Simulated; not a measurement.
# SbMn3N, a composed functional: a self-consistent calculation at fixed positions

Program: an electronic-structure code (development build), plane waves with its own PAW datasets. The cell is a known structure type with other elements put in, at an estimated volume. It was generated, and needn't be a real material.

## Input

Lengths are in Å, energies in eV and positions fractional. Keys for the starting density, mixing and convergence are left out.

```yaml
crystal:
  lattice:
    - [4.07998079, 0.0, 0.0]
    - [0.0, 4.07998079, 0.0]
    - [0.0, 0.0, 4.07998079]
  atoms:
    - { symbol: Sb, position: [0.0, 0.0, 0.0] }
    - { symbol: Mn, position: [0.0, 0.5, 0.5], spin: 4.5 }
    - { symbol: Mn, position: [0.5, 0.0, 0.5], spin: -4.5 }
    - { symbol: Mn, position: [0.5, 0.5, 0.0], spin: 4.5 }
    - { symbol: "N", position: [0.5, 0.5, 0.5] }
kpoints:
  mp_grid: { grid: [3, 3, 3], shift: [0, 0, 0] }
magnetization:
  spin_polarized: true
scf:
  occupations: { method: fermi_dirac }
hamiltonian:
  pseudopotentials: { kind: paw }
  xc:
    exchange: pbe
    correlation: pbe
    exx: { coeff: 0.225, omega: 0.122 }
basis:
  ecutwfc: 420
```

## Result

The hybrid ran on the mesh above. Its free energy and density were then corrected to a 5×5×5 mesh, by adding the change that a PBE run showed between the two meshes.

- Free energy: -18567.5615 eV per cell, -3713.5123 eV per atom (its zero depends on the PAW datasets)
- Valence electrons: 65
- k-points at the start of the run: 6
- Spin: collinear
- Total spin moment of the cell: about 4.4 μB

Electrons near each atom are the smooth valence density's integral over a sphere (radii in Å: Sb 1.40, Mn 1.40, N 1.02). The spheres may overlap, only waves up to 11 Å⁻¹ are summed, and the values aren't ionic charges. The spin moments are the program's own, from other spheres that don't overlap.

| Atom | Electrons | Spin moment, μB |
|---|---|---|
| Sb 1 | 13.42 | 0.04 |
| Mn 2 | 14.56 | 3.63 |
| Mn 3 | 14.58 | -3.59 |
| Mn 4 | 14.56 | 3.63 |
| N 5 | 5.10 | -0.01 |

Long-wave Fourier components of the smooth valence density, as its integral over the cell times exp(-iG·r), in electrons:

| h k l | d, Å | Re | Im |
|---|---|---|---|
| 0 0 1 | 4.080 | -5.11 | 0.00 |
| 0 1 0 | 4.080 | -5.06 | 0.00 |
| 1 0 0 | 4.080 | -5.11 | 0.00 |
| 0 1 1 | 2.885 | 1.83 | 0.00 |
| 0 1 -1 | 2.885 | 1.83 | 0.00 |
| 1 0 1 | 2.885 | 1.84 | 0.00 |
| 1 0 -1 | 2.885 | 1.84 | 0.00 |
| 1 1 0 | 2.885 | 1.83 | 0.00 |
| 1 -1 0 | 2.885 | 1.83 | 0.00 |
| 1 1 1 | 2.356 | 30.6 | 0.00 |
| 1 1 -1 | 2.356 | 30.6 | 0.00 |
| 1 -1 1 | 2.356 | 30.6 | 0.00 |
| 1 -1 -1 | 2.356 | 30.6 | 0.00 |
| 0 0 2 | 2.040 | 31.2 | 0.00 |

This state isn't known to be the ground state.
